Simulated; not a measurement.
# O4Gd2Na2, PBE: a self-consistent calculation at fixed positions

Program: an electronic-structure code (development build), plane waves with its own PAW datasets. The cell is strained, with displaced atoms. It was generated, and needn't be a real material.

## Input

Lengths are in Å, energies in eV and positions fractional. Keys for the starting density, mixing and convergence are left out.

```yaml
crystal:
  lattice:
    - [0.038281, 4.70329, 0.004489]
    - [4.721272, 0.038281, 0.004609]
    - [2.374575, 2.36572, -5.238617]
  atoms:
    - { symbol: O, position: [0.212983, 0.211408, 0.56865] }
    - { symbol: O, position: [0.973216, 0.458591, 0.050016] }
    - { symbol: O, position: [0.531094, 0.0314, 0.946844] }
    - { symbol: O, position: [0.797914, 0.786096, 0.437766] }
    - { symbol: Gd, position: [0.998314, 0.993796, 0.010685] }
    - { symbol: Gd, position: [0.755037, 0.254486, 0.495192] }
    - { symbol: Na, position: [0.511656, 0.498891, 0.008368] }
    - { symbol: Na, position: [0.248278, 0.749351, 0.506106] }
kpoints:
  mp_grid: { grid: [4, 4, 4], shift: [0.5, 0.0, 0.5] }
magnetization:
  spin_polarized: false
scf:
  occupations: { method: fermi_dirac }
  lower_state_search: "off"
hamiltonian:
  pseudopotentials: { kind: paw }
  xc: pbe
basis:
  ecutwfc: 420
```

## Result

- Free energy: -23903.6388 eV per cell, -2987.9549 eV per atom (its zero depends on the PAW datasets)
- Energy extrapolated to zero smearing: -23902.8630 eV per cell
- Valence electrons: 78
- k-points at the start of the run: 32
- Spin: not polarised

Electrons near each atom are the smooth valence density's integral over a sphere (radii in Å: O 0.95, Gd 1.40, Na 1.40). The spheres may overlap, only waves up to 11 Å⁻¹ are summed, and the values aren't ionic charges.

| Atom | Electrons |
|---|---|
| O 1 | 5.63 |
| O 2 | 5.64 |
| O 3 | 5.63 |
| O 4 | 5.65 |
| Gd 5 | 15.97 |
| Gd 6 | 15.91 |
| Na 7 | 8.44 |
| Na 8 | 8.44 |

Long-wave Fourier components of the smooth valence density, as its integral over the cell times exp(-iG·r), in electrons:

| h k l | d, Å | Re | Im |
|---|---|---|---|
| 0 0 1 | 5.243 | 0.34 | -1.21 |
| 0 1 0 | 4.308 | 8.01 | -7.79 |
| 0 1 1 | 4.302 | 7.39 | 6.79 |
| 1 0 0 | 4.294 | 9.22 | 8.35 |
| 1 0 1 | 4.288 | 7.58 | -7.23 |
| 1 1 1 | 3.359 | -0.06 | -1.25 |
| 1 -1 0 | 3.305 | -0.03 | -0.87 |
| 1 1 0 | 2.832 | 17.3 | -0.37 |
| 1 1 2 | 2.825 | 16.1 | -2.11 |
| 0 1 -1 | 2.812 | -0.91 | -0.63 |
| 1 0 -1 | 2.808 | -2.94 | 1.81 |
| 0 1 2 | 2.807 | -0.83 | -0.03 |
| 1 0 2 | 2.803 | -1.86 | -0.23 |
| 1 -1 1 | 2.796 | 16.5 | -0.95 |

This state isn't known to be the ground state.
